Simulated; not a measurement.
# LuK3, PBE0 with spin-orbit coupling: a self-consistent calculation at fixed positions

Program: an electronic-structure code (development build), plane waves with its own PAW datasets. The cell is a known structure type with other elements put in, at an estimated volume. It was generated, and needn't be a real material.

## Input

Lengths are in Å, energies in eV and positions fractional. Keys for the starting density, mixing and convergence are left out.

```yaml
crystal:
  lattice:
    - [4.912158, 0.0, 0.0]
    - [0.0, 4.912158, 0.0]
    - [0.0, 0.0, 4.912158]
  atoms:
    - { symbol: Lu, position: [0.0, 0.0, 0.0] }
    - { symbol: K, position: [0.0, 0.5, 0.5] }
    - { symbol: K, position: [0.5, 0.0, 0.5] }
    - { symbol: K, position: [0.5, 0.5, 0.0] }
kpoints:
  mp_grid: { grid: [2, 2, 2], shift: [0, 0, 0] }
magnetization:
  noncollinear: true
  spin_orbit: true
scf:
  occupations: { method: fermi_dirac }
hamiltonian:
  pseudopotentials: { kind: paw_fr }
  xc: pbe0
basis:
  ecutwfc: 420
```

## Result

The hybrid ran on the mesh above. Its free energy and density were then corrected to a 4×4×4 mesh, by adding the change that a PBE run showed between the two meshes.

- Free energy: -19342.2349 eV per cell, -4835.5587 eV per atom (its zero depends on the PAW datasets)
- Valence electrons: 52
- k-points at the start of the run: 4
- Spin: spinor wavefunctions, with every site's spin moment under 0.01 μB

Electrons near each atom are the smooth valence density's integral over a sphere (radii in Å: Lu 1.40, K 1.40). The spheres may overlap, only waves up to 11 Å⁻¹ are summed, and the values aren't ionic charges.

| Atom | Electrons |
|---|---|
| Lu 1 | 22.74 |
| K 2 | 7.98 |
| K 3 | 7.98 |
| K 4 | 7.98 |

Long-wave Fourier components of the smooth valence density, as its integral over the cell times exp(-iG·r), in electrons:

| h k l | d, Å | Re | Im |
|---|---|---|---|
| 0 0 1 | 4.912 | 14.3 | 0.00 |
| 0 1 0 | 4.912 | 14.3 | 0.00 |
| 1 0 0 | 4.912 | 14.3 | 0.00 |
| 0 1 1 | 3.473 | 12.7 | 0.00 |
| 0 1 -1 | 3.473 | 12.7 | 0.00 |
| 1 0 1 | 3.473 | 12.7 | 0.00 |
| 1 0 -1 | 3.473 | 12.7 | 0.00 |
| 1 1 0 | 3.473 | 12.7 | 0.00 |
| 1 -1 0 | 3.473 | 12.7 | 0.00 |
| 1 1 1 | 2.836 | 30.7 | 0.00 |
| 1 1 -1 | 2.836 | 30.7 | 0.00 |
| 1 -1 1 | 2.836 | 30.7 | 0.00 |
| 1 -1 -1 | 2.836 | 30.7 | 0.00 |
| 0 0 2 | 2.456 | 27.3 | 0.00 |

This state isn't known to be the ground state.
